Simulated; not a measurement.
# S4Mg4, PBE: a self-consistent calculation at fixed positions

Program: an electronic-structure code (development build), plane waves with its own PAW datasets. The cell is strained, with displaced atoms. It was generated, and needn't be a real material.

## Input

Lengths are in Å, energies in eV and positions fractional. Keys for the starting density, mixing and convergence are left out.

```yaml
crystal:
  lattice:
    - [-2.555163, 2.570002, 5.156342]
    - [2.543012, -2.552548, 5.14154]
    - [2.561375, 2.573563, 0.001326]
  atoms:
    - { symbol: S, position: [0.251625, 0.257981, 0.985366] }
    - { symbol: S, position: [0.224183, 0.747399, 0.496517] }
    - { symbol: S, position: [0.743513, 0.249159, 0.501429] }
    - { symbol: S, position: [0.758265, 0.739584, 0.990347] }
    - { symbol: Mg, position: [0.000971, 0.006539, 0.004777] }
    - { symbol: Mg, position: [0.991115, 0.51782, 0.526714] }
    - { symbol: Mg, position: [0.479536, 0.01132, 0.471871] }
    - { symbol: Mg, position: [0.4988, 0.518157, 0.0153] }
kpoints:
  mp_grid: { grid: [3, 3, 5], shift: [0.0, 0.0, 0.0] }
magnetization:
  spin_polarized: false
scf:
  occupations: { method: fermi_dirac }
  lower_state_search: "off"
hamiltonian:
  pseudopotentials: { kind: paw }
  xc: pbe
basis:
  ecutwfc: 420
```

## Result

- Free energy: -11314.5404 eV per cell, -1414.3175 eV per atom (its zero depends on the PAW datasets)
- Energy extrapolated to zero smearing: -11314.5404 eV per cell
- Valence electrons: 64
- k-points at the start of the run: 23
- Spin: not polarised

Electrons near each atom are the smooth valence density's integral over a sphere (radii in Å: S 1.32, Mg 1.40). The spheres may overlap, only waves up to 11 Å⁻¹ are summed, and the values aren't ionic charges.

| Atom | Electrons |
|---|---|
| S 1 | 5.52 |
| S 2 | 5.55 |
| S 3 | 5.50 |
| S 4 | 5.54 |
| Mg 5 | 9.06 |
| Mg 6 | 9.21 |
| Mg 7 | 9.00 |
| Mg 8 | 9.04 |

Long-wave Fourier components of the smooth valence density, as its integral over the cell times exp(-iG·r), in electrons:

| h k l | d, Å | Re | Im |
|---|---|---|---|
| 1 0 0 | 5.927 | 0.89 | -0.67 |
| 0 1 0 | 5.904 | -0.56 | 0.95 |
| 1 1 0 | 5.149 | -0.10 | -0.05 |
| 0 0 1 | 3.631 | 0.17 | -0.53 |
| 1 -1 0 | 3.614 | 0.21 | -2.56 |
| 2 1 0 | 3.106 | 0.71 | 1.80 |
| 1 0 1 | 3.102 | -0.52 | 3.32 |
| 0 1 -1 | 3.098 | -0.24 | 2.24 |
| 1 2 0 | 3.096 | 0.20 | -0.21 |
| 1 0 -1 | 3.090 | -0.04 | -2.53 |
| 0 1 1 | 3.088 | -0.20 | -1.78 |
| 1 1 1 | 2.968 | 17.0 | -2.88 |
| 1 1 -1 | 2.966 | 17.5 | -0.28 |
| 2 0 0 | 2.963 | 17.4 | 1.87 |

This state isn't known to be the ground state.
